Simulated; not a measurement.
# Ir4Sb8, r2SCAN: a self-consistent calculation at fixed positions

Program: an electronic-structure code (development build), plane waves with its own PAW datasets. The cell is a known structure type with other elements put in, at an estimated volume. It was generated, and needn't be a real material.

## Input

Lengths are in Å, energies in eV and positions fractional. Keys for the starting density, mixing and convergence are left out.

```yaml
crystal:
  lattice:
    - [6.592403, 0.0, 0.0]
    - [0.0, 6.610694, 0.0]
    - [-2.641218, 0.0, 6.163329]
  atoms:
    - { symbol: Ir, position: [0.282, 0.0, 0.293] }
    - { symbol: Ir, position: [0.718, 0.5, 0.207] }
    - { symbol: Ir, position: [0.718, 0.0, 0.707] }
    - { symbol: Ir, position: [0.282, 0.5, 0.793] }
    - { symbol: Sb, position: [0.338, 0.366, 0.182] }
    - { symbol: Sb, position: [0.662, 0.866, 0.318] }
    - { symbol: Sb, position: [0.662, 0.634, 0.818] }
    - { symbol: Sb, position: [0.338, 0.134, 0.682] }
    - { symbol: Sb, position: [0.151, 0.625, 0.37] }
    - { symbol: Sb, position: [0.849, 0.125, 0.13] }
    - { symbol: Sb, position: [0.849, 0.375, 0.63] }
    - { symbol: Sb, position: [0.151, 0.875, 0.87] }
kpoints:
  mp_grid: { grid: [3, 3, 3], shift: [0.5, 0.0, 0.5] }
magnetization:
  spin_polarized: false
scf:
  occupations: { method: methfessel_paxton, width: 0.2667 }
  lower_state_search: "off"
hamiltonian:
  pseudopotentials: { kind: paw }
  xc: r2scan
basis:
  ecutwfc: 500
```

## Result

- Free energy: -99792.5040 eV per cell, -8316.0420 eV per atom (its zero depends on the PAW datasets)
- Energy extrapolated to zero smearing: -99792.5054 eV per cell
- Valence electrons: 188
- k-points at the start of the run: 10
- Spin: not polarised

Electrons near each atom are the smooth valence density's integral over a sphere (radii in Å: Ir 1.40, Sb 1.40). The spheres may overlap, only waves up to 11 Å⁻¹ are summed, and the values aren't ionic charges.

| Atom | Electrons |
|---|---|
| Ir 1 | 16.12 |
| Ir 2 | 16.12 |
| Ir 3 | 16.12 |
| Ir 4 | 16.12 |
| Sb 5 | 13.31 |
| Sb 6 | 13.31 |
| Sb 7 | 13.31 |
| Sb 8 | 13.31 |
| Sb 9 | 13.18 |
| Sb 10 | 13.18 |
| Sb 11 | 13.18 |
| Sb 12 | 13.18 |

Long-wave Fourier components of the smooth valence density, as its integral over the cell times exp(-iG·r), in electrons:

| h k l | d, Å | Re | Im |
|---|---|---|---|
| 1 0 0 | 6.059 | -8.90 | 0.00 |
| 0 1 1 | 4.508 | -4.63 | 0.00 |
| 0 1 -1 | 4.508 | -4.63 | 0.00 |
| 1 1 0 | 4.467 | -2.70 | 0.00 |
| 1 -1 0 | 4.467 | 2.70 | 0.00 |
| 1 1 -1 | 4.250 | 29.0 | 0.00 |
| 1 -1 -1 | 4.250 | 29.0 | 0.00 |
| 1 0 -2 | 3.327 | -9.22 | 0.00 |
| 0 2 0 | 3.305 | 39.3 | 0.00 |
| 1 1 1 | 3.202 | 12.9 | 0.00 |
| 1 -1 1 | 3.202 | 12.9 | 0.00 |
| 0 0 2 | 3.082 | -61.5 | 0.00 |
| 2 0 0 | 3.030 | -64.9 | 0.00 |
| 1 1 -2 | 2.972 | 17.5 | 0.00 |

This state isn't known to be the ground state.
